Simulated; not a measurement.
# K2CrBr4, PBE +U: a self-consistent calculation at fixed positions

Program: an electronic-structure code (development build), plane waves with its own PAW datasets. The cell is a crystal's, with a point defect. It was generated, and needn't be a real material.

## Input

Lengths are in Å, energies in eV and positions fractional. Keys for the starting density, mixing and convergence are left out.

```yaml
crystal:
  lattice:
    - [0.00781, 5.253396, -0.032736]
    - [5.247724, 0.00781, -0.013859]
    - [2.649017, 2.6808, -8.15076]
  atoms:
    - { symbol: K, position: [0.396988, 0.350623, 0.258745] }
    - { symbol: Cr, position: [0.648159, 0.662053, 0.706032], spin: 3.0 }
    - { symbol: K, position: [0.001255, 0.995367, 0.99319] }
    - { symbol: Br, position: [0.687719, 0.159522, 0.682186] }
    - { symbol: Br, position: [0.172245, 0.650887, 0.68982] }
    - { symbol: Br, position: [0.367109, 0.855991, 0.278828] }
    - { symbol: Br, position: [0.845352, 0.364394, 0.298116] }
kpoints:
  mp_grid: { grid: [4, 4, 3], shift: [0.0, 0.5, 0.5] }
magnetization:
  spin_polarized: true
scf:
  occupations: { method: fermi_dirac }
  lower_state_search: "off"
hamiltonian:
  pseudopotentials: { kind: paw }
  xc: pbe
  hubbard:
    projectors: all-electron-ortho-atomic
    sites: [{ species: Cr, l: d, u_eff: 1.21 }]
total_charge: -1
basis:
  ecutwfc: 420
```

## Result

- Free energy: -17586.0679 eV per cell, -2512.2954 eV per atom (its zero depends on the PAW datasets)
- Energy extrapolated to zero smearing: -17586.0604 eV per cell
- Valence electrons: 61
- k-points at the start of the run: 24
- Spin: collinear
- Total spin moment of the cell: about 5.0 μB

Electrons near each atom are the smooth valence density's integral over a sphere (radii in Å: K 1.40, Cr 1.40, Br 1.40). The spheres may overlap, only waves up to 11 Å⁻¹ are summed, and the values aren't ionic charges. The spin moments are the program's own, from other spheres that don't overlap.

| Atom | Electrons | Spin moment, μB |
|---|---|---|
| K 1 | 8.21 | 0.00 |
| Cr 2 | 13.02 | 3.99 |
| K 3 | 7.81 | 0.01 |
| Br 4 | 6.18 | 0.01 |
| Br 5 | 6.17 | 0.01 |
| Br 6 | 6.25 | 0.01 |
| Br 7 | 6.26 | 0.01 |

Eigenvalues of the Hubbard occupation matrices (spin up; spin down):

- Cr 2 3d: 0.88 0.93 0.99 0.99 0.99; 0.02 0.03 0.03 0.04 0.10

Long-wave Fourier components of the smooth valence density, as its integral over the cell times exp(-iG·r), in electrons:

| h k l | d, Å | Re | Im |
|---|---|---|---|
| 0 0 1 | 8.127 | -3.97 | 4.06 |
| 1 0 1 | 5.017 | -4.30 | -3.11 |
| 0 1 1 | 5.002 | -5.71 | -3.23 |
| 0 1 0 | 4.986 | -3.84 | 4.64 |
| 1 0 0 | 4.981 | -5.81 | 5.86 |
| 0 0 2 | 4.064 | -23.8 | -6.72 |
| 1 0 2 | 3.795 | 20.9 | 0.00 |
| 0 1 2 | 3.779 | 20.0 | -0.94 |
| 0 1 -1 | 3.760 | 21.3 | 0.20 |
| 1 0 -1 | 3.748 | 19.3 | -2.61 |
| 1 1 1 | 3.718 | 6.34 | 0.38 |
| 1 -1 0 | 3.707 | 6.20 | 0.06 |
| 1 1 2 | 3.397 | 6.97 | 5.09 |
| 1 -1 1 | 3.379 | 3.20 | 4.38 |

This state isn't known to be the ground state.
